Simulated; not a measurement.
# Cr2O2Br2, r2SCAN50: a self-consistent calculation at fixed positions

Program: an electronic-structure code (development build), plane waves with its own PAW datasets. The cell matches entry 1534386 of the Crystallography Open Database, at 0.994 times its volume per atom.

## Input

Lengths are in Å, energies in eV and positions fractional. Keys for the starting density, mixing and convergence are left out.

```yaml
crystal:
  lattice:
    - [3.854799, 0.0, 0.0]
    - [0.0, 3.225139, 0.0]
    - [0.0, 0.0, 8.342253]
  atoms:
    - { symbol: Cr, position: [0.25, 0.25, 0.102], spin: 3.0 }
    - { symbol: Cr, position: [0.75, 0.75, 0.898], spin: 3.0 }
    - { symbol: O, position: [0.25, 0.75, 0.965], spin: 0.0 }
    - { symbol: O, position: [0.75, 0.25, 0.035], spin: 0.0 }
    - { symbol: Br, position: [0.25, 0.75, 0.32], spin: 0.0 }
    - { symbol: Br, position: [0.75, 0.25, 0.68], spin: 0.0 }
kpoints:
  mp_grid: { grid: [3, 3, 1], shift: [0, 0, 0] }
magnetization:
  spin_polarized: true
scf:
  occupations: { method: fermi_dirac }
hamiltonian:
  pseudopotentials: { kind: paw }
  xc: r2scan50
basis:
  ecutwfc: 500
```

## Result

The hybrid ran on the mesh above. Its free energy and density were then corrected to a 5×6×2 mesh, by adding the change that an r2SCAN run showed between the two meshes.

- Free energy: -13485.5311 eV per cell, -2247.5885 eV per atom (its zero depends on the PAW datasets)
- Valence electrons: 54
- k-points at the start of the run: 4
- Spin: collinear
- Total spin moment of the cell: about 6.0 μB

Electrons near each atom are the smooth valence density's integral over a sphere (radii in Å: Cr 1.40, O 0.95, Br 1.40). The spheres may overlap, only waves up to 11 Å⁻¹ are summed, and the values aren't ionic charges. The spin moments are the program's own, from other spheres that don't overlap.

| Atom | Electrons | Spin moment, μB |
|---|---|---|
| Cr 1 | 13.73 | 2.52 |
| Cr 2 | 13.73 | 2.52 |
| O 3 | 5.89 | 0.02 |
| O 4 | 5.89 | 0.02 |
| Br 5 | 6.25 | -0.02 |
| Br 6 | 6.25 | -0.02 |

Long-wave Fourier components of the smooth valence density, as its integral over the cell times exp(-iG·r), in electrons:

| h k l | d, Å | Re | Im |
|---|---|---|---|
| 0 0 1 | 8.342 | 26.8 | 0.00 |
| 0 0 2 | 4.171 | 9.91 | 0.00 |
| 1 0 1 | 3.499 | -16.4 | 0.00 |
| 1 0 -1 | 3.499 | 16.4 | 0.00 |
| 0 1 1 | 3.008 | -7.70 | 0.00 |
| 0 1 -1 | 3.008 | 7.70 | 0.00 |
| 1 0 2 | 2.831 | -9.48 | 0.00 |
| 1 0 -2 | 2.831 | 9.48 | 0.00 |
| 0 0 3 | 2.781 | 5.57 | 0.00 |
| 0 1 2 | 2.551 | -22.2 | 0.00 |
| 0 1 -2 | 2.551 | 22.2 | 0.00 |
| 1 1 0 | 2.474 | -4.55 | 0.00 |
| 1 -1 0 | 2.474 | 4.55 | 0.00 |
| 1 1 1 | 2.372 | -6.39 | 0.00 |

This state isn't known to be the ground state. A hybrid can settle in a wrong state on a partly filled d or f shell, so these values are doubtful.
